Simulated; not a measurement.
# HgIn, a composed functional: a self-consistent calculation at fixed positions

Program: an electronic-structure code (development build), plane waves with its own PAW datasets. The cell is a known structure type with other elements put in, at an estimated volume. It was generated, and needn't be a real material.

## Input

Lengths are in Å, energies in eV and positions fractional. Keys for the starting density, mixing and convergence are left out.

```yaml
crystal:
  lattice:
    - [3.649319, 0.0, 0.0]
    - [0.0, 3.649319, 0.0]
    - [0.0, 0.0, 3.649319]
  atoms:
    - { symbol: Hg, position: [0.0, 0.0, 0.0] }
    - { symbol: In, position: [0.5, 0.5, 0.5] }
kpoints:
  mp_grid: { grid: [5, 5, 5], shift: [0.0, 0.0, 0.0] }
magnetization:
  spin_polarized: false
scf:
  occupations: { method: fermi_dirac }
  lower_state_search: "off"
hamiltonian:
  pseudopotentials: { kind: paw }
  xc: { exchange: { rpbe: 0.73, slater: 0.27 }, correlation: pbe }
basis:
  ecutwfc: 420
```

## Result

- Free energy: -19270.8840 eV per cell, -9635.4420 eV per atom (its zero depends on the PAW datasets)
- Energy extrapolated to zero smearing: -19270.8634 eV per cell
- Valence electrons: 33
- k-points at the start of the run: 10
- Spin: not polarised

Electrons near each atom are the smooth valence density's integral over a sphere (radii in Å: Hg 1.40, In 1.40). The spheres may overlap, only waves up to 11 Å⁻¹ are summed, and the values aren't ionic charges.

| Atom | Electrons |
|---|---|
| Hg 1 | 18.56 |
| In 2 | 11.35 |

Long-wave Fourier components of the smooth valence density, as the integral over the cell of the density times exp(-iG·r), in electrons:

| h k l | d, Å | Re | Im |
|---|---|---|---|
| 0 0 1 | 3.649 | 5.63 | 0.00 |
| 0 1 0 | 3.649 | 5.63 | 0.00 |
| 1 0 0 | 3.649 | 5.63 | 0.00 |
| 0 1 1 | 2.580 | 17.3 | 0.00 |
| 0 1 -1 | 2.580 | 17.3 | 0.00 |
| 1 0 1 | 2.580 | 17.3 | 0.00 |
| 1 0 -1 | 2.580 | 17.3 | 0.00 |
| 1 1 0 | 2.580 | 17.3 | 0.00 |
| 1 -1 0 | 2.580 | 17.3 | 0.00 |
| 1 1 1 | 2.107 | 3.27 | 0.00 |
| 1 1 -1 | 2.107 | 3.27 | 0.00 |
| 1 -1 1 | 2.107 | 3.27 | 0.00 |
| 1 -1 -1 | 2.107 | 3.27 | 0.00 |
| 0 0 2 | 1.825 | 10.7 | 0.00 |

This state isn't known to be the ground state.
